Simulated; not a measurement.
# Al4C3, r2SCAN: a self-consistent calculation at fixed positions

Program: an electronic-structure code (development build), plane waves with its own PAW datasets. The cell matches entry 2310414 of the Crystallography Open Database, at 1.012 times its volume per atom.

## Input

Lengths are in Å, energies in eV and positions fractional. Keys for the starting density, mixing and convergence are left out.

```yaml
crystal:
  lattice:
    - [0.0, -1.704379, 2.87591]
    - [0.65333, -1.574178, -2.87591]
    - [8.552862, 0.0, 0.0]
  atoms:
    - { symbol: Al, position: [0.295, 0.59, 0.115] }
    - { symbol: C, position: [0.219, 0.438, 0.343] }
    - { symbol: Al, position: [0.871, 0.742, 0.387] }
    - { symbol: Al, position: [0.704, 0.408, 0.888] }
    - { symbol: C, position: [0.783, 0.566, 0.651] }
    - { symbol: C, position: [0.0, 0.0, 0.0] }
    - { symbol: Al, position: [0.131, 0.262, 0.607] }
kpoints:
  mp_grid: { grid: [6, 6, 2], shift: [0.0, 0.0, 0.5] }
magnetization:
  spin_polarized: false
scf:
  occupations: { method: fermi_dirac, width: 0.1057 }
  lower_state_search: "off"
hamiltonian:
  pseudopotentials: { kind: paw }
  xc: r2scan
basis:
  ecutwfc: 500
```

## Result

- Free energy: -2918.0918 eV per cell, -416.8703 eV per atom (its zero depends on the PAW datasets)
- Energy extrapolated to zero smearing: -2918.0915 eV per cell
- Valence electrons: 24
- k-points at the start of the run: 21
- Spin: not polarised

Electrons near each atom are the smooth valence density's integral over a sphere (radii in Å: Al 1.40, C 1.06). The spheres may overlap, only waves up to 11 Å⁻¹ are summed, and the values aren't ionic charges.

| Atom | Electrons |
|---|---|
| Al 1 | 2.73 |
| C 2 | 4.17 |
| Al 3 | 3.02 |
| Al 4 | 2.64 |
| C 5 | 4.13 |
| C 6 | 3.94 |
| Al 7 | 3.02 |

Long-wave Fourier components of the smooth valence density, as its integral over the cell times exp(-iG·r), in electrons:

| h k l | d, Å | Re | Im |
|---|---|---|---|
| 0 0 1 | 8.332 | -0.71 | -0.18 |
| 0 0 2 | 4.166 | 1.55 | -0.09 |
| 0 1 1 | 2.876 | 3.76 | 0.03 |
| 1 0 0 | 2.876 | 3.77 | -0.03 |
| 1 -1 0 | 2.876 | 3.77 | 0.03 |
| 1 0 1 | 2.821 | -2.76 | -0.05 |
| 0 1 0 | 2.821 | -2.76 | 0.05 |
| 1 -1 -1 | 2.821 | -2.76 | 0.05 |
| 0 0 3 | 2.777 | 7.04 | 0.31 |
| 0 1 2 | 2.627 | 4.95 | 0.06 |
| 1 0 -1 | 2.627 | 4.95 | -0.06 |
| 1 -1 1 | 2.627 | 4.95 | 0.06 |
| 0 1 -1 | 2.505 | 4.94 | -0.12 |
| 1 0 2 | 2.505 | 4.94 | 0.12 |

This state isn't known to be the ground state.
